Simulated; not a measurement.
# K4H4O4, r2SCAN: a self-consistent calculation at fixed positions

Program: an electronic-structure code (development build), plane waves with its own PAW datasets. The cell is strained, with displaced atoms. It was generated, and needn't be a real material.

## Input

Lengths are in Å, energies in eV and positions fractional. Keys for the starting density, mixing and convergence are left out.

```yaml
crystal:
  lattice:
    - [5.965669, -0.082688, -0.042407]
    - [-0.055219, 3.959005, 0.058789]
    - [-2.767152, 0.145601, 7.486213]
  atoms:
    - { symbol: K, position: [0.768117, 0.250107, 0.059861] }
    - { symbol: K, position: [0.742468, 0.764861, 0.439024] }
    - { symbol: K, position: [0.235753, 0.741326, 0.94479] }
    - { symbol: K, position: [0.262095, 0.237062, 0.570519] }
    - { symbol: H, position: [0.300601, 0.153256, 0.241574] }
    - { symbol: H, position: [0.18678, 0.633306, 0.255811] }
    - { symbol: H, position: [0.679211, 0.851259, 0.755508] }
    - { symbol: H, position: [0.799708, 0.351103, 0.720716] }
    - { symbol: O, position: [0.452519, 0.249214, 0.209066] }
    - { symbol: O, position: [0.067977, 0.766584, 0.294589] }
    - { symbol: O, position: [0.564036, 0.727636, 0.794683] }
    - { symbol: O, position: [0.945479, 0.248225, 0.702019] }
kpoints:
  mp_grid: { grid: [3, 5, 3], shift: [0.5, 0.5, 0.5] }
magnetization:
  spin_polarized: false
scf:
  occupations: { method: fermi_dirac }
  lower_state_search: "off"
hamiltonian:
  pseudopotentials: { kind: paw }
  xc: r2scan
basis:
  ecutwfc: 500
```

## Result

- Free energy: -8514.2687 eV per cell, -709.5224 eV per atom (its zero depends on the PAW datasets)
- Energy extrapolated to zero smearing: -8514.2687 eV per cell
- Valence electrons: 64
- k-points at the start of the run: 23
- Spin: not polarised

Electrons near each atom are the smooth valence density's integral over a sphere (radii in Å: K 1.40, H 0.66, O 0.95). The spheres may overlap, only waves up to 11 Å⁻¹ are summed, and the values aren't ionic charges.

| Atom | Electrons |
|---|---|
| K 1 | 7.86 |
| K 2 | 7.87 |
| K 3 | 7.86 |
| K 4 | 7.87 |
| H 5 | 0.82 |
| H 6 | 0.92 |
| H 7 | 1.08 |
| H 8 | 0.93 |
| O 9 | 5.71 |
| O 10 | 5.75 |
| O 11 | 5.81 |
| O 12 | 5.76 |

Long-wave Fourier components of the smooth valence density, as the integral over the cell of the density times exp(-iG·r), in electrons:

| h k l | d, Å | Re | Im |
|---|---|---|---|
| 0 0 1 | 7.464 | -0.06 | 0.13 |
| 1 0 0 | 5.580 | 0.39 | 0.10 |
| 1 0 -1 | 5.495 | -3.92 | -0.17 |
| 0 1 0 | 3.957 | 0.56 | -0.10 |
| 1 0 1 | 3.863 | -4.08 | 0.01 |
| 1 0 -2 | 3.779 | 1.29 | 0.73 |
| 0 0 2 | 3.732 | -2.95 | -0.91 |
| 0 1 1 | 3.539 | -0.98 | -1.01 |
| 0 1 -1 | 3.455 | -1.82 | 1.39 |
| 1 -1 -1 | 3.269 | -0.85 | -1.03 |
| 1 -1 0 | 3.252 | 0.20 | -0.10 |
| 1 1 0 | 3.204 | 0.76 | -0.09 |
| 1 1 -1 | 3.156 | 0.17 | 1.00 |
| 2 0 -1 | 2.981 | 0.10 | -0.05 |

This state isn't known to be the ground state.
